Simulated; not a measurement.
# NdP2Ni2, PBE: a self-consistent calculation at fixed positions

Program: an electronic-structure code (development build), plane waves with its own PAW datasets. The cell is strained, with displaced atoms. It was generated, and needn't be a real material.

## Input

Lengths are in Å, energies in eV and positions fractional. Keys for the starting density, mixing and convergence are left out.

```yaml
crystal:
  lattice:
    - [0.044876, 4.073424, -0.012829]
    - [3.947208, 0.044876, -0.110281]
    - [2.128381, 2.074545, -4.790978]
  atoms:
    - { symbol: Nd, position: [0.975642, 0.016463, 0.966886] }
    - { symbol: P, position: [0.36245, 0.287004, 0.355296] }
    - { symbol: P, position: [0.613811, 0.568496, 0.734203] }
    - { symbol: Ni, position: [0.730933, 0.189678, 0.494362] }
    - { symbol: Ni, position: [0.251486, 0.765896, 0.551349] }
kpoints:
  mp_grid: { grid: [5, 5, 4], shift: [0.5, 0.0, 0.5] }
magnetization:
  spin_polarized: false
scf:
  occupations: { method: methfessel_paxton, width: 0.1088 }
  lower_state_search: "off"
hamiltonian:
  pseudopotentials: { kind: paw }
  xc: pbe
basis:
  ecutwfc: 420
```

## Result

- Free energy: -20522.3966 eV per cell, -4104.4793 eV per atom (its zero depends on the PAW datasets)
- Energy extrapolated to zero smearing: -20522.3958 eV per cell
- Valence electrons: 60
- k-points at the start of the run: 50
- Spin: not polarised

Electrons near each atom are the smooth valence density's integral over a sphere (radii in Å: Nd 1.40, P 1.39, Ni 1.38). The spheres may overlap, only waves up to 11 Å⁻¹ are summed, and the values aren't ionic charges.

| Atom | Electrons |
|---|---|
| Nd 1 | 11.64 |
| P 2 | 5.97 |
| P 3 | 5.07 |
| Ni 4 | 18.51 |
| Ni 5 | 18.69 |

Long-wave Fourier components of the smooth valence density, as its integral over the cell times exp(-iG·r), in electrons:

| h k l | d, Å | Re | Im |
|---|---|---|---|
| 0 0 1 | 4.724 | -23.6 | 7.26 |
| 1 0 1 | 3.747 | 13.0 | 2.80 |
| 1 0 0 | 3.732 | 2.59 | 0.88 |
| 0 1 1 | 3.712 | -6.37 | 0.49 |
| 0 1 0 | 3.568 | 12.0 | -1.30 |
| 1 1 1 | 2.864 | -14.6 | 1.15 |
| 1 -1 0 | 2.802 | -17.4 | 2.51 |
| 0 1 2 | 2.530 | 20.9 | -0.76 |
| 1 1 2 | 2.499 | 22.4 | 0.50 |
| 1 0 2 | 2.498 | -3.84 | 3.99 |
| 1 0 -1 | 2.485 | 4.02 | -0.14 |
| 1 -1 -1 | 2.449 | 27.0 | 1.68 |
| 1 1 0 | 2.402 | 26.9 | 4.53 |
| 0 1 -1 | 2.396 | 4.16 | -0.66 |

This state isn't known to be the ground state.
